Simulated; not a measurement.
# YRu2Si2, r2SCAN: a self-consistent calculation at fixed positions

Program: an electronic-structure code (development build), plane waves with its own PAW datasets. The cell is strained, with displaced atoms. It was generated, and needn't be a real material.

## Input

Lengths are in Å, energies in eV and positions fractional. Keys for the starting density, mixing and convergence are left out.

```yaml
crystal:
  lattice:
    - [0.079223, 4.144814, 0.074928]
    - [4.231206, 0.079223, 0.014724]
    - [2.138319, 2.026041, -4.693041]
  atoms:
    - { symbol: "Y", position: [0.989103, 0.999893, 0.987039] }
    - { symbol: Ru, position: [0.739091, 0.245152, 0.500752] }
    - { symbol: Ru, position: [0.233794, 0.733675, 0.512366] }
    - { symbol: Si, position: [0.344101, 0.368121, 0.249492] }
    - { symbol: Si, position: [0.632948, 0.625387, 0.742561] }
kpoints:
  mp_grid: { grid: [5, 5, 4], shift: [0.5, 0.0, 0.0] }
magnetization:
  spin_polarized: false
scf:
  occupations: { method: gaussian, width: 0.0347 }
  lower_state_search: "off"
hamiltonian:
  pseudopotentials: { kind: paw }
  xc: r2scan
basis:
  ecutwfc: 500
```

## Result

- Free energy: -16923.8739 eV per cell, -3384.7748 eV per atom (its zero depends on the PAW datasets)
- Energy extrapolated to zero smearing: -16923.8727 eV per cell
- Valence electrons: 51
- k-points at the start of the run: 51
- Spin: not polarised

Electrons near each atom are the smooth valence density's integral over a sphere (radii in Å: Y 1.40, Ru 1.40, Si 1.40). The spheres may overlap, only waves up to 11 Å⁻¹ are summed, and the values aren't ionic charges.

| Atom | Electrons |
|---|---|
| Y 1 | 8.82 |
| Ru 2 | 15.47 |
| Ru 3 | 15.48 |
| Si 4 | 3.89 |
| Si 5 | 4.06 |

Long-wave Fourier components of the smooth valence density, as its integral over the cell times exp(-iG·r), in electrons:

| h k l | d, Å | Re | Im |
|---|---|---|---|
| 0 0 1 | 4.736 | -18.3 | 1.72 |
| 0 1 0 | 3.870 | 3.26 | -0.10 |
| 0 1 1 | 3.853 | 4.00 | 0.43 |
| 1 0 0 | 3.845 | 4.79 | 0.33 |
| 1 0 1 | 3.745 | 4.15 | 0.73 |
| 1 1 1 | 3.016 | -12.0 | -1.10 |
| 1 -1 0 | 2.904 | -11.8 | 0.10 |
| 1 1 0 | 2.580 | 20.5 | 2.78 |
| 1 0 -1 | 2.555 | 4.36 | -0.12 |
| 0 1 -1 | 2.537 | 6.23 | -0.21 |
| 0 1 2 | 2.522 | 5.53 | 0.72 |
| 1 1 2 | 2.509 | 20.0 | 2.06 |
| 1 -1 -1 | 2.499 | 19.8 | 0.89 |
| 1 0 2 | 2.468 | 3.69 | 1.00 |

This state isn't known to be the ground state.
